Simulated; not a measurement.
# Te6B2, r2SCAN: a self-consistent calculation at fixed positions

Program: an electronic-structure code (development build), plane waves with its own PAW datasets. The cell is a known structure type with other elements put in, at an estimated volume, with no exact symmetry. It was generated, and needn't be a real material.

## Input

Lengths are in Å, energies in eV and positions fractional. Keys for the starting density, mixing and convergence are left out.

```yaml
crystal:
  lattice:
    - [6.75958403, 0.04903079, 0.06391879]
    - [-3.33733087, 5.57896582, 0.01442938]
    - [0.06848897, 0.0573955, 7.18099717]
  atoms:
    - { symbol: Te, position: [0.331451, 0.009017, 0.26426] }
    - { symbol: Te, position: [0.311669, 0.317882, 0.739632] }
    - { symbol: Te, position: [0.965369, 0.306935, 0.295747] }
    - { symbol: Te, position: [0.680715, 0.997067, 0.754313] }
    - { symbol: Te, position: [0.665576, 0.652873, 0.243217] }
    - { symbol: Te, position: [0.987623, 0.672599, 0.762276] }
    - { symbol: B, position: [0.336305, 0.654648, 0.247741] }
    - { symbol: B, position: [0.632923, 0.332642, 0.757797] }
kpoints:
  mp_grid: { grid: [3, 3, 3], shift: [0.0, 0.5, 0.0] }
magnetization:
  spin_polarized: false
scf:
  occupations: { method: cold, width: 0.2036 }
  lower_state_search: "off"
hamiltonian:
  pseudopotentials: { kind: paw }
  xc: r2scan
basis:
  ecutwfc: 500
```

## Result

- Free energy: -42276.4527 eV per cell, -5284.5566 eV per atom (its zero depends on the PAW datasets)
- Energy extrapolated to zero smearing: -42276.4556 eV per cell
- Valence electrons: 102
- k-points at the start of the run: 14
- Spin: not polarised

Electrons near each atom are the smooth valence density's integral over a sphere (radii in Å: Te 1.40, B 1.15). The spheres may overlap, only waves up to 11 Å⁻¹ are summed, and the values aren't ionic charges.

| Atom | Electrons |
|---|---|
| Te 1 | 13.92 |
| Te 2 | 14.02 |
| Te 3 | 13.88 |
| Te 4 | 13.90 |
| Te 5 | 13.96 |
| Te 6 | 13.93 |
| B 7 | 2.44 |
| B 8 | 2.56 |

Long-wave Fourier components of the smooth valence density, as its integral over the cell times exp(-iG·r), in electrons:

| h k l | d, Å | Re | Im |
|---|---|---|---|
| 0 0 1 | 7.179 | -3.99 | 0.59 |
| 1 0 0 | 5.825 | -0.43 | 3.31 |
| 1 -1 0 | 5.750 | 1.13 | -1.50 |
| 0 1 0 | 5.603 | 0.14 | -2.51 |
| 1 0 1 | 4.579 | -3.65 | 4.61 |
| 1 -1 1 | 4.505 | 2.79 | -0.46 |
| 1 -1 -1 | 4.471 | 0.30 | -4.76 |
| 1 0 -1 | 4.470 | -0.54 | -0.93 |
| 0 1 1 | 4.452 | 1.86 | 5.70 |
| 0 1 -1 | 4.383 | -1.87 | 4.61 |
| 0 0 2 | 3.590 | -64.9 | 7.71 |
| 2 -1 0 | 3.379 | -28.4 | -1.76 |
| 1 1 0 | 3.289 | -24.9 | -2.34 |
| 1 -2 0 | 3.249 | -27.9 | 1.08 |

This state isn't known to be the ground state.
